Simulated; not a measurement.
# Pt2Si2Ba2, PBE: a self-consistent calculation at fixed positions

Program: an electronic-structure code (development build), plane waves with its own PAW datasets. The cell is a known structure type with other elements put in, at an estimated volume. It was generated, and needn't be a real material.

## Input

Lengths are in Å, energies in eV and positions fractional. Keys for the starting density, mixing and convergence are left out.

```yaml
crystal:
  lattice:
    - [2.272892, 3.93676, 0.0]
    - [-2.272892, 3.93676, 0.0]
    - [0.0, 0.0, 8.62449]
  atoms:
    - { symbol: Pt, position: [0.0, 0.0, 0.0] }
    - { symbol: Pt, position: [0.0, 0.0, 0.5] }
    - { symbol: Si, position: [0.3333, 0.3334, 0.75] }
    - { symbol: Si, position: [0.6666, 0.6667, 0.25] }
    - { symbol: Ba, position: [0.3333, 0.3334, 0.25] }
    - { symbol: Ba, position: [0.6666, 0.6667, 0.75] }
kpoints:
  mp_grid: { grid: [5, 5, 2], shift: [0.0, 0.0, 0.0] }
magnetization:
  spin_polarized: false
scf:
  occupations: { method: fermi_dirac, width: 0.1421 }
  lower_state_search: "off"
hamiltonian:
  pseudopotentials: { kind: paw }
  xc: pbe
basis:
  ecutwfc: 420
```

## Result

- Free energy: -38211.0566 eV per cell, -6368.5094 eV per atom (its zero depends on the PAW datasets)
- Energy extrapolated to zero smearing: -38210.9158 eV per cell
- Valence electrons: 64
- k-points at the start of the run: 18
- Spin: not polarised

Electrons near each atom are the smooth valence density's integral over a sphere (radii in Å: Pt 1.40, Si 1.40, Ba 1.40). The spheres may overlap, only waves up to 11 Å⁻¹ are summed, and the values aren't ionic charges.

| Atom | Electrons |
|---|---|
| Pt 1 | 16.70 |
| Pt 2 | 16.70 |
| Si 3 | 3.17 |
| Si 4 | 3.17 |
| Ba 5 | 7.63 |
| Ba 6 | 7.63 |

Long-wave Fourier components of the smooth valence density, as the integral over the cell of the density times exp(-iG·r), in electrons:

| h k l | d, Å | Re | Im |
|---|---|---|---|
| 0 0 2 | 4.312 | 12.3 | 0.00 |
| 0 1 0 | 3.937 | 19.7 | 0.00 |
| 1 0 0 | 3.937 | 19.7 | 0.00 |
| 1 1 0 | 3.937 | 19.7 | 0.00 |
| 0 1 1 | 3.581 | -5.10 | 0.00 |
| 0 1 -1 | 3.581 | 5.10 | 0.00 |
| 1 0 1 | 3.581 | -5.10 | 0.00 |
| 1 0 -1 | 3.581 | 5.10 | 0.00 |
| 1 1 1 | 3.581 | 5.10 | 0.00 |
| 1 1 -1 | 3.581 | -5.10 | 0.00 |
| 0 1 2 | 2.907 | 25.2 | 0.00 |
| 0 1 -2 | 2.907 | 25.2 | 0.00 |
| 1 0 2 | 2.907 | 25.2 | 0.00 |
| 1 0 -2 | 2.907 | 25.2 | 0.00 |

This state isn't known to be the ground state.
